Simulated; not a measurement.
# V2O8Mn4, r2SCAN: a self-consistent calculation at fixed positions

Program: an electronic-structure code (development build), plane waves with its own PAW datasets. The cell is a known structure type with other elements put in, at an estimated volume. It was generated, and needn't be a real material.

## Input

Lengths are in Å, energies in eV and positions fractional. Keys for the starting density, mixing and convergence are left out.

```yaml
crystal:
  lattice:
    - [-2.93842395, 2.93842395, 4.14768619]
    - [2.93842395, -2.93842395, 4.14768619]
    - [2.93842395, 2.93842395, -4.14768619]
  atoms:
    - { symbol: V, position: [0.875, 0.125, 0.75] }
    - { symbol: V, position: [0.125, 0.875, 0.25] }
    - { symbol: O, position: [0.2598, 0.7415, 0.5183] }
    - { symbol: O, position: [0.7415, 0.7232, 0.4817] }
    - { symbol: O, position: [0.7232, 0.7415, 0.9817] }
    - { symbol: O, position: [0.7415, 0.2598, 0.0183] }
    - { symbol: O, position: [0.7402, 0.2585, 0.4817] }
    - { symbol: O, position: [0.2585, 0.7402, 0.9817] }
    - { symbol: O, position: [0.2768, 0.2585, 0.0183] }
    - { symbol: O, position: [0.2585, 0.2768, 0.5183] }
    - { symbol: Mn, position: [0.5, 0.5, 0.0] }
    - { symbol: Mn, position: [0.5, 0.0, 0.0] }
    - { symbol: Mn, position: [0.0, 0.5, 0.5] }
    - { symbol: Mn, position: [0.5, 0.5, 0.5] }
kpoints:
  mp_grid: { grid: [4, 4, 4], shift: [0.0, 0.0, 0.0] }
magnetization:
  spin_polarized: false
scf:
  occupations: { method: methfessel_paxton, width: 0.0565 }
  lower_state_search: "off"
hamiltonian:
  pseudopotentials: { kind: paw }
  xc: r2scan
basis:
  ecutwfc: 500
```

## Result

- Free energy: -25999.0759 eV per cell, -1857.0768 eV per atom (its zero depends on the PAW datasets)
- Energy extrapolated to zero smearing: -25999.0748 eV per cell
- Valence electrons: 134
- k-points at the start of the run: 13
- Spin: not polarised

Electrons near each atom are the smooth valence density's integral over a sphere (radii in Å: V 1.40, O 0.95, Mn 1.40). The spheres may overlap, only waves up to 11 Å⁻¹ are summed, and the values aren't ionic charges.

| Atom | Electrons |
|---|---|
| V 1 | 12.75 |
| V 2 | 12.75 |
| O 3 | 5.77 |
| O 4 | 5.77 |
| O 5 | 5.77 |
| O 6 | 5.77 |
| O 7 | 5.77 |
| O 8 | 5.77 |
| O 9 | 5.77 |
| O 10 | 5.77 |
| Mn 11 | 15.20 |
| Mn 12 | 15.20 |
| Mn 13 | 15.20 |
| Mn 14 | 15.20 |

Long-wave Fourier components of the smooth valence density, as its integral over the cell times exp(-iG·r), in electrons:

| h k l | d, Å | Re | Im |
|---|---|---|---|
| 0 1 0 | 4.795 | -14.2 | 0.00 |
| 0 1 -1 | 4.795 | 14.2 | 0.00 |
| 1 0 0 | 4.795 | -14.2 | 0.00 |
| 1 0 -1 | 4.795 | -14.2 | 0.00 |
| 1 -1 1 | 2.938 | -16.7 | 0.00 |
| 1 -1 -1 | 2.938 | 16.7 | 0.00 |
| 0 2 -1 | 2.936 | -16.6 | 0.00 |
| 1 1 0 | 2.936 | 16.6 | 0.00 |
| 1 1 -2 | 2.936 | -16.6 | 0.00 |
| 2 0 -1 | 2.936 | 16.6 | 0.00 |
| 0 1 1 | 2.506 | 27.7 | 0.00 |
| 0 1 -2 | 2.506 | -27.7 | 0.00 |
| 1 0 1 | 2.506 | -27.7 | 0.00 |
| 1 0 -2 | 2.506 | -27.7 | 0.00 |

This state isn't known to be the ground state.
